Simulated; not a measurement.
# S8Na12Au4, PBE: a self-consistent calculation at fixed positions

Program: an electronic-structure code (development build), plane waves with its own PAW datasets. The cell is a slab in vacuum. It was generated, and needn't be a real material.

## Input

Lengths are in Å, energies in eV and positions fractional. Keys for the starting density, mixing and convergence are left out.

```yaml
crystal:
  lattice:
    - [7.027949, 0.0, 0.0]
    - [-1.092826, 10.24591, 0.0]
    - [0.0, 0.0, 17.338831]
  atoms:
    - { symbol: S, position: [0.854333, 0.555688, 0.191087] }
    - { symbol: S, position: [0.344519, 0.050082, 0.418189] }
    - { symbol: S, position: [0.248481, 0.806197, 0.182188] }
    - { symbol: S, position: [0.787569, 0.319335, 0.406271] }
    - { symbol: S, position: [0.315078, 0.297047, 0.195651] }
    - { symbol: S, position: [0.790138, 0.815224, 0.393992] }
    - { symbol: S, position: [0.842335, 0.044856, 0.190676] }
    - { symbol: S, position: [0.345031, 0.565265, 0.395909] }
    - { symbol: Na, position: [0.894899, 0.813231, 0.118466] }
    - { symbol: Na, position: [0.456302, 0.312949, 0.337782] }
    - { symbol: Na, position: [0.523045, 0.170382, 0.085101] }
    - { symbol: Na, position: [0.071334, 0.716915, 0.29242] }
    - { symbol: Na, position: [0.226655, 0.568114, 0.126347] }
    - { symbol: Na, position: [0.678396, 0.05717, 0.345756] }
    - { symbol: Na, position: [0.747241, 0.533056, 0.025181] }
    - { symbol: Na, position: [0.22902, 0.034516, 0.244489] }
    - { symbol: Na, position: [0.081273, 0.200641, 0.05296] }
    - { symbol: Na, position: [0.55456, 0.673303, 0.268202] }
    - { symbol: Na, position: [0.431479, 0.817241, 0.043263] }
    - { symbol: Na, position: [0.915706, 0.319967, 0.258815] }
    - { symbol: Au, position: [0.561937, 0.439594, 0.21182] }
    - { symbol: Au, position: [0.053768, 0.941648, 0.404168] }
    - { symbol: Au, position: [0.596601, 0.934903, 0.21] }
    - { symbol: Au, position: [0.042908, 0.424841, 0.4134] }
kpoints:
  mp_grid: { grid: [3, 2, 1], shift: [0.0, 0.5, 0.0] }
magnetization:
  spin_polarized: false
scf:
  occupations: { method: fermi_dirac }
  lower_state_search: "off"
hamiltonian:
  pseudopotentials: { kind: paw }
  xc: pbe
basis:
  ecutwfc: 420
```

## Result

- Free energy: -77658.4164 eV per cell, -3235.7674 eV per atom (its zero depends on the PAW datasets)
- Energy extrapolated to zero smearing: -77658.1536 eV per cell
- Valence electrons: 232
- k-points at the start of the run: 3
- Spin: not polarised

Electrons near each atom are the smooth valence density's integral over a sphere (radii in Å: S 1.32, Na 1.40, Au 1.40). The spheres may overlap, only waves up to 11 Å⁻¹ are summed, and the values aren't ionic charges.

| Atom | Electrons |
|---|---|
| S 1 | 5.41 |
| S 2 | 5.29 |
| S 3 | 5.34 |
| S 4 | 5.74 |
| S 5 | 5.52 |
| S 6 | 5.38 |
| S 7 | 5.84 |
| S 8 | 5.12 |
| Na 9 | 8.29 |
| Na 10 | 8.41 |
| Na 11 | 8.20 |
| Na 12 | 8.39 |
| Na 13 | 8.27 |
| Na 14 | 8.37 |
| Na 15 | 8.18 |
| Na 16 | 8.33 |
| Na 17 | 8.15 |
| Na 18 | 8.37 |
| Na 19 | 8.23 |
| Na 20 | 8.31 |
| Au 21 | 18.16 |
| Au 22 | 18.08 |
| Au 23 | 18.20 |
| Au 24 | 18.12 |

Long-wave Fourier components of the smooth valence density, as its integral over the cell times exp(-iG·r), in electrons:

| h k l | d, Å | Re | Im |
|---|---|---|---|
| 0 0 1 | 17.339 | -0.68 | -165 |
| 0 1 0 | 10.246 | 2.08 | 0.51 |
| 0 1 1 | 8.821 | -1.87 | 5.86 |
| 0 1 -1 | 8.821 | -4.78 | 11.7 |
| 0 0 2 | 8.669 | -38.0 | 6.28 |
| 1 0 0 | 6.988 | -1.22 | 5.24 |
| 0 1 2 | 6.618 | 8.69 | -1.66 |
| 0 1 -2 | 6.618 | -11.3 | -5.77 |
| 1 0 1 | 6.482 | -20.5 | 17.8 |
| 1 0 -1 | 6.482 | -34.0 | -1.91 |
| 1 -1 0 | 6.081 | -0.76 | -4.80 |
| 0 0 3 | 5.780 | -0.16 | -27.9 |
| 1 -1 1 | 5.739 | -0.88 | -1.84 |
| 1 -1 -1 | 5.739 | 5.43 | 0.15 |

This state isn't known to be the ground state.
